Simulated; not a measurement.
# Zr4P4, r2SCAN: a self-consistent calculation at fixed positions

Program: an electronic-structure code (development build), plane waves with its own PAW datasets. The cell is a known structure type with other elements put in, at an estimated volume. It was generated, and needn't be a real material.

## Input

Lengths are in Å, energies in eV and positions fractional. Keys for the starting density, mixing and convergence are left out.

```yaml
crystal:
  lattice:
    - [1.817037, 3.1472, 0.0]
    - [-1.817037, 3.1472, 0.0]
    - [0.0, 0.0, 12.292226]
  atoms:
    - { symbol: Zr, position: [0.33333, 0.33334, 0.117] }
    - { symbol: Zr, position: [0.66666, 0.66667, 0.617] }
    - { symbol: Zr, position: [0.33333, 0.33334, 0.383] }
    - { symbol: Zr, position: [0.66667, 0.66667, 0.883] }
    - { symbol: P, position: [0.0, 0.0, 0.0] }
    - { symbol: P, position: [0.0, 0.0, 0.5] }
    - { symbol: P, position: [0.66667, 0.66666, 0.25] }
    - { symbol: P, position: [0.33334, 0.33333, 0.75] }
kpoints:
  mp_grid: { grid: [6, 6, 2], shift: [0.0, 0.0, 0.0] }
magnetization:
  spin_polarized: false
scf:
  occupations: { method: fermi_dirac }
  lower_state_search: "off"
hamiltonian:
  pseudopotentials: { kind: paw }
  xc: r2scan
basis:
  ecutwfc: 500
```

## Result

- Free energy: -19829.0414 eV per cell, -2478.6302 eV per atom (its zero depends on the PAW datasets)
- Energy extrapolated to zero smearing: -19829.0094 eV per cell
- Valence electrons: 68
- k-points at the start of the run: 14
- Spin: not polarised

Electrons near each atom are the smooth valence density's integral over a sphere (radii in Å: Zr 1.40, P 1.39). The spheres may overlap, only waves up to 11 Å⁻¹ are summed, and the values aren't ionic charges.

| Atom | Electrons |
|---|---|
| Zr 1 | 10.21 |
| Zr 2 | 10.21 |
| Zr 3 | 10.21 |
| Zr 4 | 10.21 |
| P 5 | 5.15 |
| P 6 | 5.15 |
| P 7 | 4.86 |
| P 8 | 4.86 |

Long-wave Fourier components of the smooth valence density, as its integral over the cell times exp(-iG·r), in electrons:

| h k l | d, Å | Re | Im |
|---|---|---|---|
| 0 0 2 | 6.146 | 3.94 | 0.00 |
| 0 1 0 | 3.147 | -10.4 | 0.00 |
| 1 0 0 | 3.147 | -10.4 | 0.00 |
| 1 1 0 | 3.147 | -10.4 | 0.00 |
| 0 0 4 | 3.073 | -15.8 | 0.00 |
| 0 1 1 | 3.049 | -10.7 | 0.00 |
| 0 1 -1 | 3.049 | 10.7 | 0.00 |
| 1 0 1 | 3.049 | -10.7 | 0.00 |
| 1 0 -1 | 3.049 | 10.7 | 0.00 |
| 1 1 1 | 3.049 | 10.7 | 0.00 |
| 1 1 -1 | 3.049 | -10.7 | 0.00 |
| 0 1 2 | 2.801 | 3.59 | 0.00 |
| 0 1 -2 | 2.801 | 3.59 | 0.00 |
| 1 0 2 | 2.801 | 3.59 | 0.00 |

This state isn't known to be the ground state.
